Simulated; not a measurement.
# K2MoNaF6, a composed functional: a self-consistent calculation at fixed positions

Program: an electronic-structure code (development build), plane waves with its own PAW datasets. The cell is a known structure type with other elements put in, then strained and with its atoms displaced. It was generated, and needn't be a real material.

## Input

Lengths are in Å, energies in eV and positions fractional. Keys for the starting density, mixing and convergence are left out.

```yaml
crystal:
  lattice:
    - [0.041303, 4.309929, 4.312224]
    - [4.267929, 0.086918, 4.26661]
    - [4.258163, 4.25455, 0.096683]
  atoms:
    - { symbol: K, position: [0.249489, 0.2603, 0.247939] }
    - { symbol: K, position: [0.725113, 0.773827, 0.745196] }
    - { symbol: Mo, position: [0.01565, 0.995027, 0.987611] }
    - { symbol: Na, position: [0.476059, 0.502274, 0.516586] }
    - { symbol: F, position: [0.772268, 0.217319, 0.230502] }
    - { symbol: F, position: [0.258741, 0.755719, 0.216505] }
    - { symbol: F, position: [0.238256, 0.760373, 0.749211] }
    - { symbol: F, position: [0.775611, 0.222384, 0.762976] }
    - { symbol: F, position: [0.243408, 0.239912, 0.75929] }
    - { symbol: F, position: [0.764406, 0.751427, 0.243283] }
kpoints:
  mp_grid: { grid: [4, 4, 4], shift: [0.5, 0.5, 0.5] }
magnetization:
  spin_polarized: false
scf:
  occupations: { method: fermi_dirac, width: 0.0544 }
  lower_state_search: "off"
hamiltonian:
  pseudopotentials: { kind: paw }
  xc: { exchange: { pbe: 0.32, rpw86: 0.68 }, correlation: pbe }
basis:
  ecutwfc: 420
```

## Result

- Free energy: -14462.7444 eV per cell, -1446.2744 eV per atom (its zero depends on the PAW datasets)
- Energy extrapolated to zero smearing: -14462.6426 eV per cell
- Valence electrons: 83
- k-points at the start of the run: 32
- Spin: not polarised

Electrons near each atom are the smooth valence density's integral over a sphere (radii in Å: K 1.40, Mo 1.40, Na 1.40, F 0.96). The spheres may overlap, only waves up to 11 Å⁻¹ are summed, and the values aren't ionic charges.

| Atom | Electrons |
|---|---|
| K 1 | 7.80 |
| K 2 | 7.81 |
| Mo 3 | 13.11 |
| Na 4 | 8.61 |
| F 5 | 6.73 |
| F 6 | 6.74 |
| F 7 | 6.74 |
| F 8 | 6.74 |
| F 9 | 6.74 |
| F 10 | 6.71 |

Long-wave Fourier components of the smooth valence density, as the integral over the cell of the density times exp(-iG·r), in electrons:

| h k l | d, Å | Re | Im |
|---|---|---|---|
| 1 1 1 | 4.983 | 6.65 | 0.03 |
| 1 0 0 | 4.919 | 4.88 | -2.42 |
| 0 1 0 | 4.849 | 7.05 | 0.65 |
| 0 0 1 | 4.834 | 6.09 | 1.76 |
| 0 1 1 | 4.242 | 17.4 | 1.58 |
| 1 1 0 | 4.239 | 17.1 | 0.63 |
| 1 0 1 | 4.237 | 17.5 | -0.65 |
| 2 1 1 | 3.048 | 13.6 | 3.28 |
| 1 2 1 | 3.017 | 13.8 | -1.75 |
| 1 1 2 | 3.009 | 14.0 | -2.56 |
| 1 -1 0 | 2.987 | 13.6 | 4.42 |
| 1 0 -1 | 2.981 | 13.0 | 0.27 |
| 0 1 -1 | 2.948 | 13.4 | -1.40 |
| 2 2 1 | 2.590 | -0.24 | -1.23 |

This state isn't known to be the ground state.
